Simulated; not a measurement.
# Sb6Y8, LDA: a self-consistent calculation at fixed positions

Program: an electronic-structure code (development build), plane waves with its own PAW datasets. The cell is a known structure type with other elements put in, at an estimated volume. It was generated, and needn't be a real material.

## Input

Lengths are in Å, energies in eV and positions fractional. Keys for the starting density, mixing and convergence are left out.

```yaml
crystal:
  lattice:
    - [-4.649606, 4.649606, 4.649606]
    - [4.649606, -4.649606, 4.649606]
    - [4.649606, 4.649606, -4.649606]
  atoms:
    - { symbol: Sb, position: [0.25, 0.625, 0.375] }
    - { symbol: Sb, position: [0.375, 0.25, 0.625] }
    - { symbol: Sb, position: [0.75, 0.875, 0.125] }
    - { symbol: Sb, position: [0.125, 0.75, 0.875] }
    - { symbol: Sb, position: [0.625, 0.375, 0.25] }
    - { symbol: Sb, position: [0.875, 0.125, 0.75] }
    - { symbol: "Y", position: [0.148, 0.148, 0.148] }
    - { symbol: "Y", position: [0.852, 0.5, 0.0] }
    - { symbol: "Y", position: [0.5, 0.0, 0.352] }
    - { symbol: "Y", position: [0.0, 0.852, 0.5] }
    - { symbol: "Y", position: [0.352, 0.5, 0.0] }
    - { symbol: "Y", position: [0.648, 0.648, 0.648] }
    - { symbol: "Y", position: [0.0, 0.352, 0.5] }
    - { symbol: "Y", position: [0.5, 0.0, 0.852] }
kpoints:
  mp_grid: { grid: [3, 3, 3], shift: [0.5, 0.5, 0.5] }
magnetization:
  spin_polarized: false
scf:
  occupations: { method: fermi_dirac }
  lower_state_search: "off"
hamiltonian:
  pseudopotentials: { kind: paw }
  xc: lda
basis:
  ecutwfc: 420
```

## Result

- Free energy: -67994.6180 eV per cell, -4856.7584 eV per atom (its zero depends on the PAW datasets)
- Energy extrapolated to zero smearing: -67994.3795 eV per cell
- Valence electrons: 178
- k-points at the start of the run: 4
- Spin: not polarised

Electrons near each atom are the smooth valence density's integral over a sphere (radii in Å: Sb 1.40, Y 1.40). The spheres may overlap, only waves up to 11 Å⁻¹ are summed, and the values aren't ionic charges.

| Atom | Electrons |
|---|---|
| Sb 1 | 13.26 |
| Sb 2 | 13.26 |
| Sb 3 | 13.26 |
| Sb 4 | 13.26 |
| Sb 5 | 13.26 |
| Sb 6 | 13.26 |
| Y 7 | 8.86 |
| Y 8 | 8.86 |
| Y 9 | 8.86 |
| Y 10 | 8.86 |
| Y 11 | 8.86 |
| Y 12 | 8.86 |
| Y 13 | 8.86 |
| Y 14 | 8.86 |

Long-wave Fourier components of the smooth valence density, as its integral over the cell times exp(-iG·r), in electrons:

| h k l | d, Å | Re | Im |
|---|---|---|---|
| 0 1 1 | 3.796 | 4.29 | 17.3 |
| 0 1 -2 | 3.796 | 4.29 | 17.3 |
| 0 2 -1 | 3.796 | -4.29 | 17.3 |
| 1 0 1 | 3.796 | 4.29 | 17.3 |
| 1 0 -2 | 3.796 | -4.29 | -17.3 |
| 1 1 0 | 3.796 | 4.29 | 17.3 |
| 1 1 -2 | 3.796 | -4.29 | -17.3 |
| 1 -2 0 | 3.796 | 4.29 | 17.3 |
| 1 -2 1 | 3.796 | -4.29 | -17.3 |
| 2 0 -1 | 3.796 | 4.29 | -17.3 |
| 2 -1 0 | 3.796 | -4.29 | 17.3 |
| 2 -1 -1 | 3.796 | -4.29 | 17.3 |
| 0 0 2 | 3.288 | -2.70 | 0.00 |
| 0 2 0 | 3.288 | -2.70 | 0.00 |

This state isn't known to be the ground state.
